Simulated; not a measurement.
# SrFeO2, r2SCAN: a self-consistent calculation at fixed positions

Program: an electronic-structure code (development build), plane waves with its own PAW datasets. The cell is a slab in vacuum. It was generated, and needn't be a real material.

## Input

Lengths are in Å, energies in eV and positions fractional. Keys for the starting density, mixing and convergence are left out.

```yaml
crystal:
  lattice:
    - [3.596381, 0.0, 0.0]
    - [0.100084, 4.114894, 0.0]
    - [0.0, 0.0, 18.99570395]
  atoms:
    - { symbol: Sr, position: [0.526437, 0.491943, 0.44876916] }
    - { symbol: Fe, position: [0.032358, 0.986771, 0.54814913] }
    - { symbol: O, position: [0.037048, 0.998602, 0.4474696] }
    - { symbol: O, position: [0.021425, 0.484869, 0.5525304] }
kpoints:
  mp_grid: { grid: [5, 5, 1], shift: [0.5, 0.5, 0.0] }
magnetization:
  spin_polarized: false
scf:
  occupations: { method: gaussian, width: 0.0533 }
  lower_state_search: "off"
hamiltonian:
  pseudopotentials: { kind: paw }
  xc: r2scan
efield:
  axis: 3
  dipole_correction: true
basis:
  ecutwfc: 500
```

## Result

- Free energy: -9176.8446 eV per cell, -2294.2111 eV per atom (its zero depends on the PAW datasets)
- Energy extrapolated to zero smearing: -9176.8416 eV per cell
- Valence electrons: 38
- k-points at the start of the run: 13
- Spin: not polarised

Electrons near each atom are the smooth valence density's integral over a sphere (radii in Å: Sr 1.40, Fe 1.40, O 0.95). The spheres may overlap, only waves up to 11 Å⁻¹ are summed, and the values aren't ionic charges.

| Atom | Electrons |
|---|---|
| Sr 1 | 8.00 |
| Fe 2 | 15.48 |
| O 3 | 5.61 |
| O 4 | 5.54 |

Long-wave Fourier components of the smooth valence density, as its integral over the cell times exp(-iG·r), in electrons:

| h k l | d, Å | Re | Im |
|---|---|---|---|
| 0 0 1 | 18.996 | -35.7 | 1.70 |
| 0 0 2 | 9.498 | 29.3 | -3.34 |
| 0 0 3 | 6.332 | -20.0 | 4.80 |
| 0 0 4 | 4.749 | 9.55 | -5.94 |
| 0 1 0 | 4.115 | 6.89 | 0.31 |
| 0 1 1 | 4.022 | -6.84 | 1.89 |
| 0 1 -1 | 4.022 | -6.37 | -2.50 |
| 0 0 5 | 3.799 | 0.35 | 6.59 |
| 0 1 2 | 3.776 | 6.22 | -3.86 |
| 0 1 -2 | 3.776 | 5.36 | 4.43 |
| 1 0 0 | 3.595 | 16.4 | -3.40 |
| 1 0 1 | 3.533 | -14.7 | 8.39 |
| 1 0 -1 | 3.533 | -16.4 | -1.97 |
| 0 1 3 | 3.450 | -5.07 | 5.39 |

This state isn't known to be the ground state.
